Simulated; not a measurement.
# Ni4Si4Yb2, r2SCAN: a self-consistent calculation at fixed positions

Program: an electronic-structure code (development build), plane waves with its own PAW datasets. The cell matches entry 1537821 of the Crystallography Open Database, at 1.017 times its volume per atom.

## Input

Lengths are in Å, energies in eV and positions fractional. Keys for the starting density, mixing and convergence are left out.

```yaml
crystal:
  lattice:
    - [-3.9222085, 3.9222085, 9.56717165]
    - [1.96110425, -1.96110425, 4.78358583]
    - [1.96110425, 1.96110425, -4.78358583]
  atoms:
    - { symbol: Ni, position: [0.375, 0.25, 0.5] }
    - { symbol: Ni, position: [0.875, 0.25, 0.5] }
    - { symbol: Ni, position: [0.125, 0.75, 0.5] }
    - { symbol: Ni, position: [0.625, 0.75, 0.5] }
    - { symbol: Si, position: [0.1875, 0.375, 0.0] }
    - { symbol: Si, position: [0.6875, 0.375, 0.0] }
    - { symbol: Si, position: [0.3125, 0.625, 0.0] }
    - { symbol: Si, position: [0.8125, 0.625, 0.0] }
    - { symbol: Yb, position: [0.0, 0.0, 0.0] }
    - { symbol: Yb, position: [0.5, 0.0, 0.0] }
kpoints:
  mp_grid: { grid: [3, 5, 6], shift: [0.5, 0.5, 0.5] }
magnetization:
  spin_polarized: true
scf:
  occupations: { method: cold, width: 0.1522 }
hamiltonian:
  pseudopotentials: { kind: paw }
  xc: r2scan
basis:
  ecutwfc: 500
```

## Result

- Free energy: -53556.8002 eV per cell, -5355.6800 eV per atom (its zero depends on the PAW datasets)
- Energy extrapolated to zero smearing: -53556.8032 eV per cell
- Valence electrons: 136
- k-points at the start of the run: 45
- Spin: collinear
- Total spin moment of the cell: about 0.8 μB

Electrons near each atom are the smooth valence density's integral over a sphere (radii in Å: Ni 1.38, Si 1.40, Yb 1.40). The spheres may overlap, only waves up to 11 Å⁻¹ are summed, and the values aren't ionic charges. The spin moments are the program's own, from other spheres that don't overlap.

| Atom | Electrons | Spin moment, μB |
|---|---|---|
| Ni 1 | 18.08 | 0.03 |
| Ni 2 | 18.08 | 0.03 |
| Ni 3 | 18.08 | 0.03 |
| Ni 4 | 18.08 | 0.03 |
| Si 5 | 3.80 | 0.00 |
| Si 6 | 3.80 | 0.00 |
| Si 7 | 3.80 | 0.00 |
| Si 8 | 3.80 | 0.00 |
| Yb 9 | 22.10 | 0.36 |
| Yb 10 | 22.10 | 0.36 |

Long-wave Fourier components of the smooth valence density, as its integral over the cell times exp(-iG·r), in electrons:

| h k l | d, Å | Re | Im |
|---|---|---|---|
| 2 1 -1 | 4.784 | -23.7 | 0.00 |
| 0 1 -1 | 3.629 | 31.5 | 0.00 |
| 2 0 -1 | 3.629 | 31.5 | 0.00 |
| 0 1 0 | 3.629 | 31.5 | 0.00 |
| 2 0 0 | 3.629 | 31.5 | 0.00 |
| 0 0 1 | 2.773 | -18.0 | 0.00 |
| 2 -1 0 | 2.773 | -18.0 | 0.00 |
| 2 2 -2 | 2.474 | 30.2 | 0.00 |
| 4 1 -2 | 2.474 | 30.2 | 0.00 |
| 2 2 -1 | 2.474 | 30.2 | 0.00 |
| 4 1 -1 | 2.474 | 30.2 | 0.00 |
| 2 1 -2 | 2.399 | 76.1 | 0.00 |
| 0 2 -1 | 2.399 | 76.1 | 0.00 |
| 2 1 0 | 2.399 | 76.1 | 0.00 |

This state isn't known to be the ground state.
